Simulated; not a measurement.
# Cu2Te4Ga2, r2SCAN: a self-consistent calculation at fixed positions

Program: an electronic-structure code (development build), plane waves with its own PAW datasets. The cell is strained, with displaced atoms. It was generated, and needn't be a real material.

## Input

Lengths are in Å, energies in eV and positions fractional. Keys for the starting density, mixing and convergence are left out.

```yaml
crystal:
  lattice:
    - [0.109518, 6.023411, -0.046151]
    - [5.935231, 0.109518, -0.028292]
    - [3.050483, 3.112315, -6.121669]
  atoms:
    - { symbol: Cu, position: [0.011315, 0.041206, 0.010416] }
    - { symbol: Cu, position: [0.783875, 0.270648, 0.488255] }
    - { symbol: Te, position: [0.418919, 0.333633, 0.771365] }
    - { symbol: Te, position: [0.674361, 0.1248, 0.294071] }
    - { symbol: Te, position: [0.881756, 0.855335, 0.749299] }
    - { symbol: Te, position: [0.113318, 0.601356, 0.285517] }
    - { symbol: Ga, position: [0.525985, 0.545277, 0.991708] }
    - { symbol: Ga, position: [0.261643, 0.722244, 0.518877] }
kpoints:
  mp_grid: { grid: [4, 4, 3], shift: [0.5, 0.5, 0.0] }
magnetization:
  spin_polarized: false
scf:
  occupations: { method: fermi_dirac }
  lower_state_search: "off"
hamiltonian:
  pseudopotentials: { kind: paw }
  xc: r2scan
basis:
  ecutwfc: 500
```

## Result

- Free energy: -48823.2390 eV per cell, -6102.9049 eV per atom (its zero depends on the PAW datasets)
- Energy extrapolated to zero smearing: -48823.2363 eV per cell
- Valence electrons: 128
- k-points at the start of the run: 24
- Spin: not polarised

Electrons near each atom are the smooth valence density's integral over a sphere (radii in Å: Cu 1.40, Te 1.40, Ga 1.40). The spheres may overlap, only waves up to 11 Å⁻¹ are summed, and the values aren't ionic charges.

| Atom | Electrons |
|---|---|
| Cu 1 | 18.49 |
| Cu 2 | 19.05 |
| Te 3 | 14.22 |
| Te 4 | 14.23 |
| Te 5 | 14.32 |
| Te 6 | 14.28 |
| Ga 7 | 12.09 |
| Ga 8 | 11.94 |

Long-wave Fourier components of the smooth valence density, as the integral over the cell of the density times exp(-iG·r), in electrons:

| h k l | d, Å | Re | Im |
|---|---|---|---|
| 0 0 1 | 6.084 | -4.93 | 0.21 |
| 1 0 1 | 5.428 | 3.94 | -15.1 |
| 1 0 0 | 5.364 | 11.1 | 11.9 |
| 0 1 1 | 5.351 | 5.47 | 5.21 |
| 0 1 0 | 5.313 | 1.97 | -9.87 |
| 1 1 1 | 4.305 | -3.29 | -11.8 |
| 1 -1 0 | 4.150 | -1.15 | 4.76 |
| 1 1 2 | 3.543 | 35.6 | -53.0 |
| 1 1 0 | 3.486 | 47.9 | 28.1 |
| 1 -1 1 | 3.435 | 66.3 | 37.1 |
| 1 -1 -1 | 3.422 | 44.7 | -39.8 |
| 1 0 2 | 3.387 | 1.06 | -1.74 |
| 0 1 2 | 3.362 | 9.15 | -9.97 |
| 1 0 -1 | 3.341 | -0.64 | -0.54 |

This state isn't known to be the ground state.
